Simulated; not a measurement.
# GaTl2Cl6, r2SCAN: a self-consistent calculation at fixed positions

Program: an electronic-structure code (development build), plane waves with its own PAW datasets. The cell is a known structure type with other elements put in, then strained and with its atoms displaced. It was generated, and needn't be a real material.

## Input

Lengths are in Å, energies in eV and positions fractional. Keys for the starting density, mixing and convergence are left out.

```yaml
crystal:
  lattice:
    - [0.057182, 4.821788, 4.834906]
    - [4.779474, 0.084056, 4.808031]
    - [4.853682, 4.869121, 0.009848]
  atoms:
    - { symbol: Ga, position: [0.012304, 0.005745, 0.977399] }
    - { symbol: Tl, position: [0.272673, 0.244045, 0.257164] }
    - { symbol: Tl, position: [0.747023, 0.749916, 0.739627] }
    - { symbol: Cl, position: [0.779794, 0.218859, 0.235913] }
    - { symbol: Cl, position: [0.248078, 0.762358, 0.244903] }
    - { symbol: Cl, position: [0.259204, 0.764571, 0.749093] }
    - { symbol: Cl, position: [0.770188, 0.262929, 0.749477] }
    - { symbol: Cl, position: [0.246213, 0.241637, 0.753094] }
    - { symbol: Cl, position: [0.760073, 0.767857, 0.245546] }
kpoints:
  mp_grid: { grid: [3, 4, 3], shift: [0.0, 0.0, 0.0] }
magnetization:
  spin_polarized: false
scf:
  occupations: { method: fermi_dirac }
  lower_state_search: "off"
hamiltonian:
  pseudopotentials: { kind: paw }
  xc: r2scan
basis:
  ecutwfc: 500
```

## Result

- Free energy: -33218.0920 eV per cell, -3690.8991 eV per atom (its zero depends on the PAW datasets)
- Energy extrapolated to zero smearing: -33217.9726 eV per cell
- Valence electrons: 81
- k-points at the start of the run: 19
- Spin: not polarised

Electrons near each atom are the smooth valence density's integral over a sphere (radii in Å: Ga 1.40, Tl 1.40, Cl 1.28). The spheres may overlap, only waves up to 11 Å⁻¹ are summed, and the values aren't ionic charges.

| Atom | Electrons |
|---|---|
| Ga 1 | 12.43 |
| Tl 2 | 11.06 |
| Tl 3 | 11.06 |
| Cl 4 | 6.22 |
| Cl 5 | 6.17 |
| Cl 6 | 6.24 |
| Cl 7 | 6.24 |
| Cl 8 | 6.23 |
| Cl 9 | 6.20 |

Long-wave Fourier components of the smooth valence density, as its integral over the cell times exp(-iG·r), in electrons:

| h k l | d, Å | Re | Im |
|---|---|---|---|
| 1 1 1 | 5.604 | 17.3 | 0.03 |
| 0 0 1 | 5.588 | 10.9 | 1.61 |
| 1 0 0 | 5.515 | 11.6 | -0.92 |
| 0 1 0 | 5.474 | 14.1 | -0.34 |
| 1 1 0 | 4.816 | 1.96 | -2.08 |
| 1 0 1 | 4.802 | 2.25 | 1.16 |
| 0 1 1 | 4.787 | 2.25 | -1.38 |
| 1 1 2 | 3.438 | 16.7 | 1.60 |
| 2 1 1 | 3.414 | 16.7 | -1.14 |
| 1 0 -1 | 3.401 | 16.7 | -2.24 |
| 1 2 1 | 3.389 | 17.0 | -1.52 |
| 0 1 -1 | 3.388 | 16.6 | -0.47 |
| 1 -1 0 | 3.345 | 16.9 | -0.34 |
| 2 1 2 | 2.923 | 5.81 | 1.17 |

This state isn't known to be the ground state.
